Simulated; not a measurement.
# BrBi2O4, r2SCAN: a self-consistent calculation at fixed positions

Program: an electronic-structure code (development build), plane waves with its own PAW datasets. The cell is a crystal's, with a point defect. It was generated, and needn't be a real material.

## Input

Lengths are in Å, energies in eV and positions fractional. Keys for the starting density, mixing and convergence are left out.

```yaml
crystal:
  lattice:
    - [3.958978, 0.084553, -0.002347]
    - [0.084553, 3.810813, 0.029238]
    - [-0.005568, 0.069356, 9.118028]
  atoms:
    - { symbol: Br, position: [0.995469, 0.01491, 0.494407] }
    - { symbol: Bi, position: [0.510902, 0.480495, 0.734852] }
    - { symbol: Bi, position: [0.496783, 0.528897, 0.275345] }
    - { symbol: O, position: [0.513665, 0.021288, 0.853304] }
    - { symbol: O, position: [0.998505, 0.481668, 0.844738] }
    - { symbol: O, position: [0.514872, 0.99789, 0.149407] }
    - { symbol: O, position: [0.999706, 0.528852, 0.151315] }
kpoints:
  mp_grid: { grid: [5, 5, 2], shift: [0.5, 0.5, 0.5] }
magnetization:
  spin_polarized: false
scf:
  occupations: { method: methfessel_paxton, width: 0.2027 }
  lower_state_search: "off"
hamiltonian:
  pseudopotentials: { kind: paw }
  xc: r2scan
basis:
  ecutwfc: 500
```

## Result

- Free energy: -29880.2067 eV per cell, -4268.6010 eV per atom (its zero depends on the PAW datasets)
- Energy extrapolated to zero smearing: -29880.2152 eV per cell
- Valence electrons: 61
- k-points at the start of the run: 25
- Spin: not polarised

Electrons near each atom are the smooth valence density's integral over a sphere (radii in Å: Br 1.40, Bi 1.40, O 0.95). The spheres may overlap, only waves up to 11 Å⁻¹ are summed, and the values aren't ionic charges.

| Atom | Electrons |
|---|---|
| Br 1 | 6.08 |
| Bi 2 | 12.77 |
| Bi 3 | 12.67 |
| O 4 | 5.49 |
| O 5 | 5.45 |
| O 6 | 5.45 |
| O 7 | 5.40 |

Long-wave Fourier components of the smooth valence density, as its integral over the cell times exp(-iG·r), in electrons:

| h k l | d, Å | Re | Im |
|---|---|---|---|
| 0 0 1 | 9.117 | 3.95 | -0.09 |
| 0 0 2 | 4.559 | -22.6 | 1.64 |
| 1 0 0 | 3.956 | -15.2 | 1.55 |
| 0 1 0 | 3.808 | -14.7 | -0.10 |
| 1 0 -1 | 3.631 | -0.77 | 0.47 |
| 1 0 1 | 3.627 | -2.35 | 0.34 |
| 0 1 1 | 3.533 | 3.46 | -0.44 |
| 0 1 -1 | 3.495 | -5.24 | 0.49 |
| 0 0 3 | 3.039 | -13.7 | -1.00 |
| 1 0 -2 | 2.990 | 17.2 | 0.33 |
| 1 0 2 | 2.985 | 17.5 | -1.41 |
| 0 1 2 | 2.945 | 19.2 | -1.25 |
| 0 1 -2 | 2.901 | 16.4 | 0.09 |
| 1 1 0 | 2.805 | 0.36 | 0.54 |

This state isn't known to be the ground state.
